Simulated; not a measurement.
# Co4As2, HSE06: a self-consistent calculation at fixed positions

Program: an electronic-structure code (development build), plane waves with its own PAW datasets. The cell is a known structure type with other elements put in, at an estimated volume. It was generated, and needn't be a real material.

## Input

Lengths are in Å, energies in eV and positions fractional. Keys for the starting density, mixing and convergence are left out.

```yaml
crystal:
  lattice:
    - [3.55490648, 0.0, 0.0]
    - [0.0, 3.55490648, 0.0]
    - [0.0, 0.0, 5.85427561]
  atoms:
    - { symbol: Co, position: [0.0, 0.0, 0.0], spin: 3.0 }
    - { symbol: Co, position: [0.5, 0.5, 0.0], spin: 3.0 }
    - { symbol: Co, position: [0.0, 0.5, 0.33], spin: 3.0 }
    - { symbol: Co, position: [0.5, 0.0, 0.67], spin: 3.0 }
    - { symbol: As, position: [0.0, 0.5, 0.735] }
    - { symbol: As, position: [0.5, 0.0, 0.265] }
kpoints:
  mp_grid: { grid: [5, 5, 3], shift: [0, 0, 0] }
magnetization:
  spin_polarized: true
scf:
  occupations: { method: gaussian, width: 0.0213 }
hamiltonian:
  pseudopotentials: { kind: paw }
  xc: hse06
basis:
  ecutwfc: 420
```

## Result

- Free energy: -30211.7736 eV per cell, -5035.2956 eV per atom (its zero depends on the PAW datasets)
- Energy extrapolated to zero smearing: -30211.7733 eV per cell
- Valence electrons: 98
- k-points at the start of the run: 12
- Spin: collinear
- Total spin moment of the cell: about 6.7 μB

Electrons near each atom are the smooth valence density's integral over a sphere (radii in Å: Co 1.39, As 1.40). The spheres may overlap, only waves up to 11 Å⁻¹ are summed, and the values aren't ionic charges. The spin moments are the program's own, from other spheres that don't overlap.

| Atom | Electrons | Spin moment, μB |
|---|---|---|
| Co 1 | 17.29 | 1.73 |
| Co 2 | 17.29 | 1.73 |
| Co 3 | 16.79 | 1.81 |
| Co 4 | 16.79 | 1.81 |
| As 5 | 14.66 | -0.05 |
| As 6 | 14.66 | -0.05 |

Long-wave Fourier components of the smooth valence density, as the integral over the cell of the density times exp(-iG·r), in electrons:

| h k l | d, Å | Re | Im |
|---|---|---|---|
| 0 0 1 | 5.854 | 13.7 | 0.00 |
| 0 1 1 | 3.039 | 0.00 | 2.08 |
| 0 1 -1 | 3.039 | 0.00 | -2.08 |
| 1 0 1 | 3.039 | 0.01 | -2.07 |
| 1 0 -1 | 3.039 | -0.01 | 2.07 |
| 0 0 2 | 2.927 | -7.75 | 0.00 |
| 1 1 0 | 2.514 | -17.7 | -0.05 |
| 1 -1 0 | 2.514 | -17.7 | -0.05 |
| 1 1 1 | 2.310 | 33.3 | 0.03 |
| 1 1 -1 | 2.310 | 33.3 | 0.03 |
| 1 -1 1 | 2.310 | 33.3 | 0.03 |
| 1 -1 -1 | 2.310 | 33.3 | 0.03 |
| 0 1 2 | 2.260 | 0.00 | -14.8 |
| 0 1 -2 | 2.260 | 0.00 | 14.8 |

This state isn't known to be the ground state.
